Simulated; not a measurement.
# BrYS4Bi2, r2SCAN: a self-consistent calculation at fixed positions

Program: an electronic-structure code (development build), plane waves with its own PAW datasets. The cell is a known structure type with other elements put in, at an estimated volume. It was generated, and needn't be a real material.

## Input

Lengths are in Å, energies in eV and positions fractional. Keys for the starting density, mixing and convergence are left out.

```yaml
crystal:
  lattice:
    - [4.293976, 0.0, 0.0]
    - [0.0, 4.293976, 0.0]
    - [0.0, 0.0, 10.151012]
  atoms:
    - { symbol: Br, position: [0.0, 0.0, 0.5] }
    - { symbol: "Y", position: [0.0, 0.0, 0.0] }
    - { symbol: S, position: [0.5, 0.0, 0.85] }
    - { symbol: S, position: [0.0, 0.5, 0.85] }
    - { symbol: S, position: [0.5, 0.0, 0.15] }
    - { symbol: S, position: [0.0, 0.5, 0.15] }
    - { symbol: Bi, position: [0.5, 0.5, 0.728] }
    - { symbol: Bi, position: [0.5, 0.5, 0.272] }
kpoints:
  mp_grid: { grid: [4, 4, 2], shift: [0.5, 0.5, 0.5] }
magnetization:
  spin_polarized: false
scf:
  occupations: { method: fermi_dirac }
  lower_state_search: "off"
hamiltonian:
  pseudopotentials: { kind: paw }
  xc: r2scan
basis:
  ecutwfc: 500
```

## Result

- Free energy: -35102.6777 eV per cell, -4387.8347 eV per atom (its zero depends on the PAW datasets)
- Energy extrapolated to zero smearing: -35102.6645 eV per cell
- Valence electrons: 72
- k-points at the start of the run: 3
- Spin: not polarised

Electrons near each atom are the smooth valence density's integral over a sphere (radii in Å: Br 1.40, Y 1.40, S 1.32, Bi 1.40). The spheres may overlap, only waves up to 11 Å⁻¹ are summed, and the values aren't ionic charges.

| Atom | Electrons |
|---|---|
| Br 1 | 6.02 |
| Y 2 | 9.16 |
| S 3 | 5.70 |
| S 4 | 5.70 |
| S 5 | 5.70 |
| S 6 | 5.70 |
| Bi 7 | 12.90 |
| Bi 8 | 12.90 |

Long-wave Fourier components of the smooth valence density, as its integral over the cell times exp(-iG·r), in electrons:

| h k l | d, Å | Re | Im |
|---|---|---|---|
| 0 0 1 | 10.151 | 12.8 | 0.00 |
| 0 0 2 | 5.075 | -14.4 | 0.00 |
| 0 1 0 | 4.294 | -8.88 | 0.00 |
| 1 0 0 | 4.294 | -8.88 | 0.00 |
| 0 1 1 | 3.955 | 5.41 | 0.00 |
| 0 1 -1 | 3.955 | 5.41 | 0.00 |
| 1 0 1 | 3.955 | 5.41 | 0.00 |
| 1 0 -1 | 3.955 | 5.41 | 0.00 |
| 0 0 3 | 3.384 | -2.82 | 0.00 |
| 0 1 2 | 3.278 | 25.6 | 0.00 |
| 0 1 -2 | 3.278 | 25.6 | 0.00 |
| 1 0 2 | 3.278 | 25.6 | 0.00 |
| 1 0 -2 | 3.278 | 25.6 | 0.00 |
| 1 1 0 | 3.036 | 13.1 | 0.00 |

This state isn't known to be the ground state.
